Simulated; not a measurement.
# CuH4, revPBE: a self-consistent calculation at fixed positions

Program: an electronic-structure code (development build), plane waves with its own PAW datasets. The system is an isolated atom, molecule or cluster in a periodic box.

## Input

Lengths are in Å, energies in eV and positions fractional. Keys for the starting density, mixing and convergence are left out.

```yaml
crystal:
  lattice:
    - [11.95141, 0.0, 0.0]
    - [0.0, 12.198485, 0.0]
    - [0.0, 0.0, 12.11472]
  atoms:
    - { symbol: Cu, position: [0.505835704, 0.493977747, 0.508266171] }
    - { symbol: H, position: [0.580699371, 0.434214635, 0.413648321] }
    - { symbol: H, position: [0.419300629, 0.41080788, 0.570528077] }
    - { symbol: H, position: [0.441778563, 0.58919212, 0.449315048] }
    - { symbol: H, position: [0.579052961, 0.548169778, 0.586351679] }
kpoints:
  mp_grid: { grid: [1, 1, 1], shift: [0.0, 0.0, 0.0] }
magnetization:
  spin_polarized: false
scf:
  occupations: { method: gaussian, width: 0.0282 }
  lower_state_search: "off"
hamiltonian:
  pseudopotentials: { kind: paw }
  xc: revpbe
basis:
  ecutwfc: 420
```

## Result

- Free energy: -6685.4884 eV per cell, -1337.0977 eV per atom (its zero depends on the PAW datasets)
- Energy extrapolated to zero smearing: -6685.4685 eV per cell
- Valence electrons: 23
- k-points at the start of the run: 1
- Spin: not polarised

Electrons near each atom are the smooth valence density's integral over a sphere (radii in Å: Cu 1.40, H 0.66). The spheres may overlap, only waves up to 11 Å⁻¹ are summed, and the values aren't ionic charges.

| Atom | Electrons |
|---|---|
| Cu 1 | 18.78 |
| H 2 | 0.58 |
| H 3 | 0.59 |
| H 4 | 0.59 |
| H 5 | 0.64 |

Long-wave Fourier components of the smooth valence density, as its integral over the cell times exp(-iG·r), in electrons:

| h k l | d, Å | Re | Im |
|---|---|---|---|
| 0 1 0 | 12.198 | -22.0 | -0.85 |
| 0 0 1 | 12.115 | -22.0 | 1.07 |
| 1 0 0 | 11.951 | -22.0 | 0.78 |
| 0 1 1 | 8.596 | 21.2 | -0.27 |
| 0 1 -1 | 8.596 | 21.1 | 1.83 |
| 1 1 0 | 8.537 | 21.2 | -0.06 |
| 1 -1 0 | 8.537 | 21.2 | -1.60 |
| 1 0 1 | 8.508 | 21.3 | -1.72 |
| 1 0 -1 | 8.508 | 21.0 | 0.33 |
| 1 1 1 | 6.978 | -20.6 | 0.72 |
| 1 1 -1 | 6.978 | -20.2 | -0.65 |
| 1 -1 1 | 6.978 | -20.4 | 2.79 |
| 1 -1 -1 | 6.978 | -20.4 | 0.14 |
| 0 2 0 | 6.099 | 19.6 | 1.52 |

This state isn't known to be the ground state.
